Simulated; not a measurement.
# Bi2Se4Al2, PBE with spin-orbit coupling: a self-consistent calculation at fixed positions

Program: an electronic-structure code (development build), plane waves with its own PAW datasets. The cell is a known structure type with other elements put in, then strained and with its atoms displaced. It was generated, and needn't be a real material.

## Input

Lengths are in Å, energies in eV and positions fractional. Keys for the starting density, mixing and convergence are left out.

```yaml
crystal:
  lattice:
    - [0.040709, -0.016549, 6.369352]
    - [4.059959, -4.099515, 3.221479]
    - [4.107955, 4.18822, -3.169147]
  atoms:
    - { symbol: Bi, position: [0.214827, 0.020241, 0.003707] }
    - { symbol: Bi, position: [0.756285, 0.99925, 0.016008] }
    - { symbol: Se, position: [0.712382, 0.503856, 0.858079] }
    - { symbol: Se, position: [0.163876, 0.166243, 0.492519] }
    - { symbol: Se, position: [0.31794, 0.458641, 0.132824] }
    - { symbol: Se, position: [0.809781, 0.861827, 0.485933] }
    - { symbol: Al, position: [0.685679, 0.537683, 0.444764] }
    - { symbol: Al, position: [0.310691, 0.472931, 0.505837] }
kpoints:
  mp_grid: { grid: [4, 3, 3], shift: [0.5, 0.0, 0.0] }
magnetization:
  noncollinear: true
  spin_orbit: true
scf:
  occupations: { method: fermi_dirac }
hamiltonian:
  pseudopotentials: { kind: paw_fr }
  xc: pbe
basis:
  ecutwfc: 420
```

## Result

- Free energy: -47831.0681 eV per cell, -5978.8835 eV per atom (its zero depends on the PAW datasets)
- Energy extrapolated to zero smearing: -47831.0210 eV per cell
- Valence electrons: 100
- k-points at the start of the run: 18
- Spin: spinor wavefunctions, with every site's spin moment under 0.01 μB

Electrons near each atom are the smooth valence density's integral over a sphere (radii in Å: Bi 1.40, Se 1.40, Al 1.40). The spheres may overlap, only waves up to 11 Å⁻¹ are summed, and the values aren't ionic charges.

| Atom | Electrons |
|---|---|
| Bi 1 | 12.77 |
| Bi 2 | 12.76 |
| Se 3 | 14.90 |
| Se 4 | 14.91 |
| Se 5 | 15.01 |
| Se 6 | 14.90 |
| Al 7 | 1.89 |
| Al 8 | 1.89 |

Long-wave Fourier components of the smooth valence density, as its integral over the cell times exp(-iG·r), in electrons:

| h k l | d, Å | Re | Im |
|---|---|---|---|
| 0 0 1 | 5.874 | 11.0 | -3.47 |
| 0 1 0 | 5.749 | 9.26 | -6.11 |
| 1 1 -1 | 5.059 | -3.91 | -0.76 |
| 1 1 0 | 5.054 | -5.91 | 0.21 |
| 1 0 0 | 5.033 | 5.03 | 2.13 |
| 1 0 -1 | 4.991 | 3.82 | -1.67 |
| 0 1 -1 | 4.135 | -6.05 | 0.81 |
| 0 1 1 | 4.083 | -10.7 | -4.74 |
| 1 0 1 | 3.215 | -27.3 | 0.15 |
| 1 1 -2 | 3.212 | -33.0 | 2.21 |
| 1 1 1 | 3.208 | 32.4 | 1.60 |
| 1 2 -1 | 3.186 | 37.6 | -1.75 |
| 2 1 -1 | 3.184 | 26.7 | -4.75 |
| 1 0 -2 | 3.182 | 33.7 | -3.72 |

This state isn't known to be the ground state.
